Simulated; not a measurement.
# KAuF6, PBEsol: a self-consistent calculation at fixed positions

Program: an electronic-structure code (development build), plane waves with its own PAW datasets. The cell is strained, with displaced atoms. It was generated, and needn't be a real material.

## Input

Lengths are in Å, energies in eV and positions fractional. Keys for the starting density, mixing and convergence are left out.

```yaml
crystal:
  lattice:
    - [3.77399, 2.211356, 2.499753]
    - [-3.765215, 2.190917, 2.504403]
    - [-0.013313, -4.385938, 2.487581]
  atoms:
    - { symbol: K, position: [0.522892, 0.489427, 0.511078] }
    - { symbol: Au, position: [0.999026, 0.027468, 0.019081] }
    - { symbol: F, position: [0.29543, 0.297846, 0.96865] }
    - { symbol: F, position: [0.942866, 0.257105, 0.264479] }
    - { symbol: F, position: [0.300582, 0.96783, 0.264675] }
    - { symbol: F, position: [0.080013, 0.736894, 0.731539] }
    - { symbol: F, position: [0.695984, 0.741135, 0.055215] }
    - { symbol: F, position: [0.739611, 0.04655, 0.735493] }
kpoints:
  mp_grid: { grid: [4, 4, 4], shift: [0.0, 0.0, 0.0] }
magnetization:
  spin_polarized: false
scf:
  occupations: { method: fermi_dirac }
  lower_state_search: "off"
hamiltonian:
  pseudopotentials: { kind: paw }
  xc: pbesol
basis:
  ecutwfc: 420
```

## Result

- Free energy: -19319.3371 eV per cell, -2414.9171 eV per atom (its zero depends on the PAW datasets)
- Energy extrapolated to zero smearing: -19319.3369 eV per cell
- Valence electrons: 70
- k-points at the start of the run: 36
- Spin: not polarised

Electrons near each atom are the smooth valence density's integral over a sphere (radii in Å: K 1.40, Au 1.40, F 0.96). The spheres may overlap, only waves up to 11 Å⁻¹ are summed, and the values aren't ionic charges.

| Atom | Electrons |
|---|---|
| K 1 | 7.79 |
| Au 2 | 19.33 |
| F 3 | 6.62 |
| F 4 | 6.95 |
| F 5 | 6.68 |
| F 6 | 6.63 |
| F 7 | 6.60 |
| F 8 | 6.74 |

Long-wave Fourier components of the smooth valence density, as the integral over the cell of the density times exp(-iG·r), in electrons:

| h k l | d, Å | Re | Im |
|---|---|---|---|
| 1 0 0 | 4.938 | 13.6 | 0.37 |
| 0 0 1 | 4.936 | 18.0 | -2.19 |
| 0 1 0 | 4.930 | 17.4 | -3.23 |
| 1 0 -1 | 3.804 | 18.4 | -0.49 |
| 0 1 -1 | 3.786 | 22.1 | 0.64 |
| 1 -1 0 | 3.770 | 19.9 | 3.69 |
| 1 1 0 | 3.262 | 12.1 | -1.76 |
| 0 1 1 | 3.251 | 8.56 | -4.12 |
| 1 0 1 | 3.244 | 9.65 | -1.29 |
| 1 1 -1 | 3.020 | 18.6 | -2.80 |
| 1 -1 -1 | 3.003 | 16.7 | 6.43 |
| 1 -1 1 | 2.989 | 17.6 | 2.84 |
| 1 1 1 | 2.497 | -23.2 | 1.55 |
| 2 0 0 | 2.469 | 3.04 | -0.10 |

This state isn't known to be the ground state.
